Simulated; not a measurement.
# V2Cl2O2, a composed functional: a self-consistent calculation at fixed positions

Program: an electronic-structure code (development build), plane waves with its own PAW datasets. The cell is strained, with displaced atoms. It was generated, and needn't be a real material.

## Input

Lengths are in Å, energies in eV and positions fractional. Keys for the starting density, mixing and convergence are left out.

```yaml
crystal:
  lattice:
    - [3.789982, 0.032291, 0.101034]
    - [0.028191, 3.423411, -0.036379]
    - [0.211422, -0.087199, 7.869629]
  atoms:
    - { symbol: V, position: [0.976602, 0.487841, 0.121632] }
    - { symbol: V, position: [0.462319, 0.002959, 0.888123] }
    - { symbol: Cl, position: [0.995747, 0.9964, 0.322835] }
    - { symbol: Cl, position: [0.491434, 0.506075, 0.679555] }
    - { symbol: O, position: [0.007178, 0.006901, 0.961649] }
    - { symbol: O, position: [0.477645, 0.478538, 0.040809] }
kpoints:
  mp_grid: { grid: [5, 5, 3], shift: [0.5, 0.5, 0.0] }
magnetization:
  spin_polarized: false
scf:
  occupations: { method: fermi_dirac }
  lower_state_search: "off"
hamiltonian:
  pseudopotentials: { kind: paw }
  xc:
    exchange: { pbe: { weight: 1.0, kappa: 0.456, mu: 0.122 } }
    correlation: pbesol
basis:
  ecutwfc: 420
```

## Result

- Free energy: -9006.7140 eV per cell, -1501.1190 eV per atom (its zero depends on the PAW datasets)
- Energy extrapolated to zero smearing: -9006.5364 eV per cell
- Valence electrons: 52
- k-points at the start of the run: 38
- Spin: not polarised

Electrons near each atom are the smooth valence density's integral over a sphere (radii in Å: V 1.40, Cl 1.28, O 0.95). The spheres may overlap, only waves up to 11 Å⁻¹ are summed, and the values aren't ionic charges.

| Atom | Electrons |
|---|---|
| V 1 | 12.54 |
| V 2 | 12.79 |
| Cl 3 | 6.24 |
| Cl 4 | 6.22 |
| O 5 | 5.73 |
| O 6 | 5.70 |

Long-wave Fourier components of the smooth valence density, as its integral over the cell times exp(-iG·r), in electrons:

| h k l | d, Å | Re | Im |
|---|---|---|---|
| 0 0 1 | 7.860 | 23.3 | -0.59 |
| 0 0 2 | 3.930 | 5.05 | -0.20 |
| 1 0 0 | 3.785 | 0.22 | -1.93 |
| 1 0 1 | 3.485 | 2.25 | -18.6 |
| 0 1 0 | 3.422 | 0.05 | -1.46 |
| 1 0 -1 | 3.341 | -2.67 | 15.0 |
| 0 1 -1 | 3.164 | 0.88 | -8.39 |
| 0 1 1 | 3.112 | -0.15 | 5.42 |
| 1 0 2 | 2.803 | 1.80 | -7.35 |
| 1 0 -2 | 2.656 | -3.24 | 5.64 |
| 0 0 3 | 2.620 | 2.60 | 0.54 |
| 0 1 -2 | 2.610 | 1.65 | -23.6 |
| 1 1 0 | 2.561 | -1.24 | -2.35 |
| 0 1 2 | 2.553 | 0.47 | 21.5 |

This state isn't known to be the ground state.
